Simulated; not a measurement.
# S8B4Ba2, r2SCAN: a self-consistent calculation at fixed positions

Program: an electronic-structure code (development build), plane waves with its own PAW datasets. The cell is a slab in vacuum. It was generated, and needn't be a real material.

## Input

Lengths are in Å, energies in eV and positions fractional. Keys for the starting density, mixing and convergence are left out.

```yaml
crystal:
  lattice:
    - [6.647718, 0.0, 0.0]
    - [3.312026, 7.615084, 0.0]
    - [0.0, 0.0, 12.852031]
  atoms:
    - { symbol: S, position: [0.405517, 0.032403, 0.164] }
    - { symbol: S, position: [0.617346, 0.96494, 0.381614] }
    - { symbol: B, position: [0.953385, 0.735132, 0.101962] }
    - { symbol: B, position: [0.854866, 0.257084, 0.327449] }
    - { symbol: B, position: [0.633408, 0.041412, 0.245953] }
    - { symbol: B, position: [0.516175, 0.960687, 0.024712] }
    - { symbol: S, position: [0.614909, 0.26631, 0.244255] }
    - { symbol: S, position: [0.711484, 0.733652, 0.029007] }
    - { symbol: Ba, position: [0.945544, 0.310388, 0.065439] }
    - { symbol: Ba, position: [0.409728, 0.697288, 0.283565] }
    - { symbol: S, position: [0.004438, 0.094915, 0.422866] }
    - { symbol: S, position: [0.923902, 0.902779, 0.197577] }
    - { symbol: S, position: [0.227596, 0.563284, 0.069854] }
    - { symbol: S, position: [0.939837, 0.426549, 0.313355] }
kpoints:
  mp_grid: { grid: [3, 3, 1], shift: [0.5, 0.0, 0.0] }
magnetization:
  spin_polarized: false
scf:
  occupations: { method: gaussian, width: 0.0418 }
  lower_state_search: "off"
hamiltonian:
  pseudopotentials: { kind: paw }
  xc: r2scan
basis:
  ecutwfc: 500
```

## Result

- Free energy: -19809.7954 eV per cell, -1414.9854 eV per atom (its zero depends on the PAW datasets)
- Energy extrapolated to zero smearing: -19809.7954 eV per cell
- Valence electrons: 80
- k-points at the start of the run: 5
- Spin: not polarised

Electrons near each atom are the smooth valence density's integral over a sphere (radii in Å: S 1.32, B 1.15, Ba 1.40). The spheres may overlap, only waves up to 11 Å⁻¹ are summed, and the values aren't ionic charges.

| Atom | Electrons |
|---|---|
| S 1 | 5.60 |
| S 2 | 5.28 |
| B 3 | 3.18 |
| B 4 | 3.39 |
| B 5 | 3.48 |
| B 6 | 2.71 |
| S 7 | 5.69 |
| S 8 | 5.66 |
| Ba 9 | 7.28 |
| Ba 10 | 7.29 |
| S 11 | 5.28 |
| S 12 | 5.67 |
| S 13 | 5.40 |
| S 14 | 5.52 |

Long-wave Fourier components of the smooth valence density, as its integral over the cell times exp(-iG·r), in electrons:

| h k l | d, Å | Re | Im |
|---|---|---|---|
| 0 0 1 | 12.852 | 14.5 | -51.7 |
| 0 1 0 | 7.615 | 7.46 | -0.05 |
| 0 1 1 | 6.551 | -7.75 | 0.13 |
| 0 1 -1 | 6.551 | -5.07 | 11.3 |
| 0 0 2 | 6.426 | -6.34 | -4.43 |
| 1 0 0 | 6.096 | 2.48 | 10.6 |
| 1 1 0 | 6.089 | -3.17 | -4.16 |
| 1 0 1 | 5.508 | 7.62 | 0.34 |
| 1 0 -1 | 5.508 | -5.51 | -1.96 |
| 1 1 1 | 5.503 | -9.48 | -0.02 |
| 1 1 -1 | 5.503 | -8.19 | 4.50 |
| 0 1 2 | 4.911 | 1.00 | 3.86 |
| 0 1 -2 | 4.911 | -5.03 | -0.58 |
| 1 0 2 | 4.423 | 3.62 | -3.19 |

This state isn't known to be the ground state.
